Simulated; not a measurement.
# CsSnCl3, a composed functional: a self-consistent calculation at fixed positions

Program: an electronic-structure code (development build), plane waves with its own PAW datasets. The cell is a slab in vacuum. It was generated, and needn't be a real material.

## Input

Lengths are in Å, energies in eV and positions fractional. Keys for the starting density, mixing and convergence are left out.

```yaml
crystal:
  lattice:
    - [7.914095, 0.0, 0.0]
    - [-0.129901, -5.649826, 0.0]
    - [0.0, 0.0, 11.413842]
  atoms:
    - { symbol: Cs, position: [0.121548, 0.997849, 0.091209] }
    - { symbol: Sn, position: [0.620026, 0.503454, 0.078091] }
    - { symbol: Cl, position: [0.892334, 0.484091, 0.255299] }
    - { symbol: Cl, position: [0.635395, 0.996817, 0.085689] }
    - { symbol: Cl, position: [0.376733, 0.485636, 0.254994] }
kpoints:
  mp_grid: { grid: [3, 3, 1], shift: [0.0, 0.5, 0.0] }
magnetization:
  spin_polarized: false
scf:
  occupations: { method: fermi_dirac }
  lower_state_search: "off"
hamiltonian:
  pseudopotentials: { kind: paw }
  xc: { exchange: r2scan, correlation: pbe }
basis:
  ecutwfc: 500
```

## Result

- Free energy: -14980.8944 eV per cell, -2996.1789 eV per atom (its zero depends on the PAW datasets)
- Energy extrapolated to zero smearing: -14980.8944 eV per cell
- Valence electrons: 44
- k-points at the start of the run: 5
- Spin: not polarised

Electrons near each atom are the smooth valence density's integral over a sphere (radii in Å: Cs 1.40, Sn 1.40, Cl 1.28). The spheres may overlap, only waves up to 11 Å⁻¹ are summed, and the values aren't ionic charges.

| Atom | Electrons |
|---|---|
| Cs 1 | 6.67 |
| Sn 2 | 11.81 |
| Cl 3 | 6.14 |
| Cl 4 | 6.22 |
| Cl 5 | 6.15 |

Long-wave Fourier components of the smooth valence density, as the integral over the cell of the density times exp(-iG·r), in electrons:

| h k l | d, Å | Re | Im |
|---|---|---|---|
| 0 0 1 | 11.414 | 23.5 | -27.8 |
| 1 0 0 | 7.912 | -7.74 | 8.03 |
| 1 0 1 | 6.503 | -3.90 | 10.4 |
| 1 0 -1 | 6.503 | -10.4 | 4.24 |
| 0 0 2 | 5.707 | -0.11 | -19.7 |
| 0 1 0 | 5.650 | -11.0 | -0.68 |
| 0 1 1 | 5.063 | -0.44 | 10.8 |
| 0 1 -1 | 5.063 | 1.28 | -10.0 |
| 1 -1 0 | 4.649 | 7.82 | -6.24 |
| 1 0 2 | 4.628 | 1.22 | 10.7 |
| 1 0 -2 | 4.628 | -10.8 | -0.99 |
| 1 1 0 | 4.549 | 7.37 | -6.66 |
| 1 -1 1 | 4.305 | 4.24 | -9.02 |
| 1 -1 -1 | 4.305 | 9.50 | -2.17 |

This state isn't known to be the ground state.
